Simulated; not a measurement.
# Br2Cs2F8, a composed functional: a self-consistent calculation at fixed positions

Program: an electronic-structure code (development build), plane waves with its own PAW datasets. The cell is a known structure type with other elements put in, at an estimated volume. It was generated, and needn't be a real material.

## Input

Lengths are in Å, energies in eV and positions fractional. Keys for the starting density, mixing and convergence are left out.

```yaml
crystal:
  lattice:
    - [0.0, 6.330498, 0.0]
    - [6.330498, 0.0, 0.0]
    - [3.165249, 3.165249, -5.761526]
  atoms:
    - { symbol: Br, position: [0.5, 0.0, 0.0] }
    - { symbol: Br, position: [0.0, 0.5, 0.0] }
    - { symbol: Cs, position: [0.25, 0.25, 0.5] }
    - { symbol: Cs, position: [0.75, 0.75, 0.5] }
    - { symbol: F, position: [0.7667, 0.2667, 0.7668] }
    - { symbol: F, position: [0.2667, 0.4665, 0.7668] }
    - { symbol: F, position: [0.4665, 0.9665, 0.7668] }
    - { symbol: F, position: [0.9665, 0.7667, 0.7668] }
    - { symbol: F, position: [0.7333, 0.5335, 0.2332] }
    - { symbol: F, position: [0.2333, 0.7333, 0.2332] }
    - { symbol: F, position: [0.0335, 0.2333, 0.2332] }
    - { symbol: F, position: [0.5335, 0.0335, 0.2332] }
kpoints:
  mp_grid: { grid: [3, 3, 3], shift: [0.0, 0.0, 0.0] }
magnetization:
  spin_polarized: false
scf:
  occupations: { method: fermi_dirac, width: 0.0167 }
  lower_state_search: "off"
hamiltonian:
  pseudopotentials: { kind: paw }
  xc:
    exchange: { pbe: { weight: 1.0, kappa: 0.832, mu: 0.1679 } }
    correlation: pbe
basis:
  ecutwfc: 420
```

## Result

- Free energy: -23177.9289 eV per cell, -1931.4941 eV per atom (its zero depends on the PAW datasets)
- Energy extrapolated to zero smearing: -23177.9289 eV per cell
- Valence electrons: 88
- k-points at the start of the run: 6
- Spin: not polarised

Electrons near each atom are the smooth valence density's integral over a sphere (radii in Å: Br 1.40, Cs 1.40, F 0.96). The spheres may overlap, only waves up to 11 Å⁻¹ are summed, and the values aren't ionic charges.

| Atom | Electrons |
|---|---|
| Br 1 | 6.67 |
| Br 2 | 6.67 |
| Cs 3 | 6.74 |
| Cs 4 | 6.74 |
| F 5 | 6.68 |
| F 6 | 6.68 |
| F 7 | 6.68 |
| F 8 | 6.68 |
| F 9 | 6.68 |
| F 10 | 6.68 |
| F 11 | 6.68 |
| F 12 | 6.68 |

Long-wave Fourier components of the smooth valence density, as the integral over the cell of the density times exp(-iG·r), in electrons:

| h k l | d, Å | Re | Im |
|---|---|---|---|
| 0 0 1 | 5.761 | 2.98 | 0.00 |
| 1 1 1 | 4.476 | -15.3 | 0.00 |
| 1 -1 0 | 4.476 | -15.3 | 0.00 |
| 1 1 0 | 3.535 | -16.4 | 0.00 |
| 1 1 2 | 3.535 | -16.4 | 0.00 |
| 1 -1 1 | 3.535 | -16.4 | 0.00 |
| 1 -1 -1 | 3.535 | -16.4 | 0.00 |
| 0 2 1 | 3.165 | -1.70 | 0.00 |
| 2 0 1 | 3.165 | -1.70 | 0.00 |
| 0 0 2 | 2.881 | -31.2 | 0.00 |
| 0 2 0 | 2.774 | -2.27 | 0.00 |
| 0 2 2 | 2.774 | -2.27 | 0.00 |
| 2 0 0 | 2.774 | -2.27 | 0.00 |
| 2 0 2 | 2.774 | -2.27 | 0.00 |

This state isn't known to be the ground state.
